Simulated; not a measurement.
# Th4H8, LDA +U: a self-consistent calculation at fixed positions

Program: an electronic-structure code (development build), plane waves with its own PAW datasets. The cell is a known structure type with other elements put in, then strained and with its atoms displaced. It was generated, and needn't be a real material.

## Input

Lengths are in Å, energies in eV and positions fractional. Keys for the starting density, mixing and convergence are left out.

```yaml
crystal:
  lattice:
    - [6.403169, 0.06532, -0.029729]
    - [0.039607, 3.908339, -0.084833]
    - [-0.034132, -0.160626, 7.437623]
  atoms:
    - { symbol: Th, position: [0.268723, 0.24497, 0.886284] }
    - { symbol: Th, position: [0.244277, 0.716389, 0.358832] }
    - { symbol: Th, position: [0.743326, 0.295422, 0.606029] }
    - { symbol: Th, position: [0.746515, 0.725684, 0.111806] }
    - { symbol: H, position: [0.637433, 0.242912, 0.927848] }
    - { symbol: H, position: [0.852613, 0.72202, 0.435456] }
    - { symbol: H, position: [0.096373, 0.254009, 0.562272] }
    - { symbol: H, position: [0.408385, 0.755297, 0.080866] }
    - { symbol: H, position: [0.042448, 0.290477, 0.164285] }
    - { symbol: H, position: [0.460172, 0.766926, 0.646407] }
    - { symbol: H, position: [0.563697, 0.204857, 0.324384] }
    - { symbol: H, position: [0.94361, 0.755357, 0.84759] }
kpoints:
  mp_grid: { grid: [3, 5, 3], shift: [0.0, 0.5, 0.0] }
magnetization:
  spin_polarized: false
scf:
  occupations: { method: gaussian, width: 0.0439 }
  lower_state_search: "off"
hamiltonian:
  pseudopotentials: { kind: paw }
  xc: lda
  hubbard:
    projectors: all-electron-ortho-atomic
    sites: [{ species: Th, l: f, u_eff: 2.25 }]
basis:
  ecutwfc: 420
```

## Result

- Free energy: -51614.7884 eV per cell, -4301.2324 eV per atom (its zero depends on the PAW datasets)
- Energy extrapolated to zero smearing: -51614.7857 eV per cell
- Valence electrons: 56
- k-points at the start of the run: 23
- Spin: not polarised

Electrons near each atom are the smooth valence density's integral over a sphere (radii in Å: Th 1.40, H 0.66). The spheres may overlap, only waves up to 11 Å⁻¹ are summed, and the values aren't ionic charges.

| Atom | Electrons |
|---|---|
| Th 1 | 8.41 |
| Th 2 | 8.42 |
| Th 3 | 8.45 |
| Th 4 | 8.48 |
| H 5 | 0.64 |
| H 6 | 0.64 |
| H 7 | 0.62 |
| H 8 | 0.67 |
| H 9 | 0.58 |
| H 10 | 0.57 |
| H 11 | 0.58 |
| H 12 | 0.58 |

Eigenvalues of the Hubbard occupation matrices (for one spin):

- Th 1 5f: 0.01 0.01 0.02 0.03 0.03 0.03 0.04
- Th 2 5f: 0.01 0.01 0.02 0.03 0.03 0.03 0.04
- Th 3 5f: 0.01 0.01 0.02 0.03 0.03 0.04 0.05
- Th 4 5f: 0.01 0.01 0.02 0.03 0.03 0.04 0.05

Long-wave Fourier components of the smooth valence density, as its integral over the cell times exp(-iG·r), in electrons:

| h k l | d, Å | Re | Im |
|---|---|---|---|
| 0 0 1 | 7.432 | 0.95 | -1.65 |
| 1 0 0 | 6.402 | -1.38 | 0.70 |
| 1 0 -1 | 4.871 | -0.43 | -0.32 |
| 1 0 1 | 4.830 | -1.93 | -1.70 |
| 0 1 0 | 3.905 | -3.63 | 0.10 |
| 0 0 2 | 3.716 | 2.68 | -0.06 |
| 0 1 -1 | 3.520 | -10.7 | 0.01 |
| 0 1 1 | 3.397 | 12.4 | 1.27 |
| 1 1 0 | 3.364 | -0.82 | -0.74 |
| 1 -1 0 | 3.304 | -0.32 | -1.51 |
| 1 0 -2 | 3.226 | -14.5 | 2.01 |
| 1 0 2 | 3.202 | 14.3 | 2.23 |
| 2 0 0 | 3.201 | -14.2 | 0.03 |
| 1 1 -1 | 3.114 | -10.8 | 0.57 |

This state isn't known to be the ground state.
